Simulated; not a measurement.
# Li4Sn2Cu2, r2SCAN: a self-consistent calculation at fixed positions

Program: an electronic-structure code (development build), plane waves with its own PAW datasets. The cell is a slab in vacuum. It was generated, and needn't be a real material.

## Input

Lengths are in Å, energies in eV and positions fractional. Keys for the starting density, mixing and convergence are left out.

```yaml
crystal:
  lattice:
    - [4.381991, 0.0, 0.0]
    - [-0.007221, -4.294937, 0.0]
    - [0.0, 0.0, 16.37998]
  atoms:
    - { symbol: Li, position: [0.367088, 0.650994, 0.054477] }
    - { symbol: Li, position: [0.891024, 0.120844, 0.234878] }
    - { symbol: Sn, position: [0.862843, 0.116568, 0.047492] }
    - { symbol: Sn, position: [0.329013, 0.618327, 0.246773] }
    - { symbol: Cu, position: [0.375486, 0.131431, 0.13339], spin: 1.0 }
    - { symbol: Cu, position: [0.861318, 0.57172, 0.337602], spin: -1.0 }
    - { symbol: Li, position: [0.868909, 0.630674, 0.146324] }
    - { symbol: Li, position: [0.37902, 0.133083, 0.338348] }
kpoints:
  mp_grid: { grid: [4, 4, 1], shift: [0.5, 0.0, 0.0] }
magnetization:
  spin_polarized: true
scf:
  occupations: { method: fermi_dirac, width: 0.0224 }
hamiltonian:
  pseudopotentials: { kind: paw }
  xc: r2scan
basis:
  ecutwfc: 500
```

## Result

- Free energy: -26159.7385 eV per cell, -3269.9673 eV per atom (its zero depends on the PAW datasets)
- Energy extrapolated to zero smearing: -26159.7365 eV per cell
- Valence electrons: 78
- k-points at the start of the run: 8
- Spin: collinear
- Total spin moment of the cell: about 0.2 μB

Electrons near each atom are the smooth valence density's integral over a sphere (radii in Å: Li 1.40, Sn 1.40, Cu 1.40). The spheres may overlap, only waves up to 11 Å⁻¹ are summed, and the values aren't ionic charges. The spin moments are the program's own, from other spheres that don't overlap.

| Atom | Electrons | Spin moment, μB |
|---|---|---|
| Li 1 | 2.68 | 0.00 |
| Li 2 | 2.80 | 0.02 |
| Sn 3 | 12.29 | 0.01 |
| Sn 4 | 12.40 | 0.00 |
| Cu 5 | 18.59 | 0.01 |
| Cu 6 | 18.33 | 0.01 |
| Li 7 | 2.95 | 0.00 |
| Li 8 | 2.65 | 0.01 |

Long-wave Fourier components of the smooth valence density, as its integral over the cell times exp(-iG·r), in electrons:

| h k l | d, Å | Re | Im |
|---|---|---|---|
| 0 0 1 | 16.380 | 19.4 | -56.4 |
| 0 0 2 | 8.190 | -15.0 | -12.1 |
| 0 0 3 | 5.460 | 10.5 | -9.88 |
| 1 0 0 | 4.382 | 0.99 | -0.36 |
| 0 1 0 | 4.295 | -3.31 | -4.65 |
| 1 0 1 | 4.233 | -10.3 | -5.04 |
| 1 0 -1 | 4.233 | -2.56 | -8.13 |
| 0 1 1 | 4.154 | 20.7 | -6.48 |
| 0 1 -1 | 4.154 | 18.6 | -23.4 |
| 0 0 4 | 4.095 | -12.4 | -20.5 |
| 1 0 2 | 3.864 | -12.2 | 23.2 |
| 1 0 -2 | 3.864 | 20.5 | -6.75 |
| 0 1 2 | 3.804 | -1.73 | -35.2 |
| 0 1 -2 | 3.804 | 33.5 | 13.4 |

This state isn't known to be the ground state.
